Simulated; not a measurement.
# Ni2As4, r2SCAN +U: a self-consistent calculation at fixed positions

Program: an electronic-structure code (development build), plane waves with its own PAW datasets. The cell is a known structure type with other elements put in, then strained and with its atoms displaced. It was generated, and needn't be a real material.

## Input

Lengths are in Å, energies in eV and positions fractional. Keys for the starting density, mixing and convergence are left out.

```yaml
crystal:
  lattice:
    - [5.223049, 0.045933, 0.047413]
    - [0.052326, 5.937894, 0.003109]
    - [0.02593, 0.001493, 2.874086]
  atoms:
    - { symbol: Ni, position: [0.996723, 0.046304, 0.052659] }
    - { symbol: Ni, position: [0.542023, 0.522051, 0.335737] }
    - { symbol: As, position: [0.150618, 0.382436, 0.896403] }
    - { symbol: As, position: [0.85177, 0.558641, 0.013895] }
    - { symbol: As, position: [0.703137, 0.137173, 0.387018] }
    - { symbol: As, position: [0.347711, 0.897976, 0.472084] }
kpoints:
  mp_grid: { grid: [4, 3, 6], shift: [0.0, 0.5, 0.0] }
magnetization:
  spin_polarized: false
scf:
  occupations: { method: fermi_dirac, width: 0.0126 }
  lower_state_search: "off"
hamiltonian:
  pseudopotentials: { kind: paw }
  xc: r2scan
  hubbard: { projectors: atomic, sites: [{ species: Ni, l: d, u_eff: 3.16 }] }
basis:
  ecutwfc: 500
```

## Result

- Free energy: -31140.6471 eV per cell, -5190.1078 eV per atom (its zero depends on the PAW datasets)
- Energy extrapolated to zero smearing: -31140.6467 eV per cell
- Valence electrons: 96
- k-points at the start of the run: 38
- Spin: not polarised

Electrons near each atom are the smooth valence density's integral over a sphere (radii in Å: Ni 1.38, As 1.40). The spheres may overlap, only waves up to 11 Å⁻¹ are summed, and the values aren't ionic charges.

| Atom | Electrons |
|---|---|
| Ni 1 | 18.77 |
| Ni 2 | 18.56 |
| As 3 | 15.06 |
| As 4 | 15.67 |
| As 5 | 15.02 |
| As 6 | 14.20 |

Eigenvalues of the Hubbard occupation matrices (for one spin):

- Ni 1 3d: 0.85 0.89 0.95 0.96 0.97
- Ni 2 3d: 0.85 0.89 0.95 0.95 0.97

Long-wave Fourier components of the smooth valence density, as the integral over the cell of the density times exp(-iG·r), in electrons:

| h k l | d, Å | Re | Im |
|---|---|---|---|
| 0 1 0 | 5.937 | -3.49 | -8.77 |
| 1 0 0 | 5.222 | 4.65 | 6.28 |
| 1 1 0 | 3.956 | 14.0 | -15.7 |
| 1 -1 0 | 3.887 | 6.15 | 4.20 |
| 0 2 0 | 2.969 | 34.1 | -8.28 |
| 0 0 1 | 2.874 | 6.37 | -19.0 |
| 2 0 0 | 2.611 | 7.56 | -2.34 |
| 1 2 0 | 2.600 | 31.2 | 0.35 |
| 0 1 1 | 2.587 | -6.73 | -7.69 |
| 0 1 -1 | 2.586 | -8.26 | -4.43 |
| 1 -2 0 | 2.561 | -26.4 | 9.07 |
| 1 0 1 | 2.537 | 46.7 | 12.2 |
| 1 0 -1 | 2.499 | 22.0 | -10.8 |
| 2 1 0 | 2.406 | -17.2 | 10.9 |

This state isn't known to be the ground state. Spin polarisation was switched off, and a magnetic state may lie much lower.
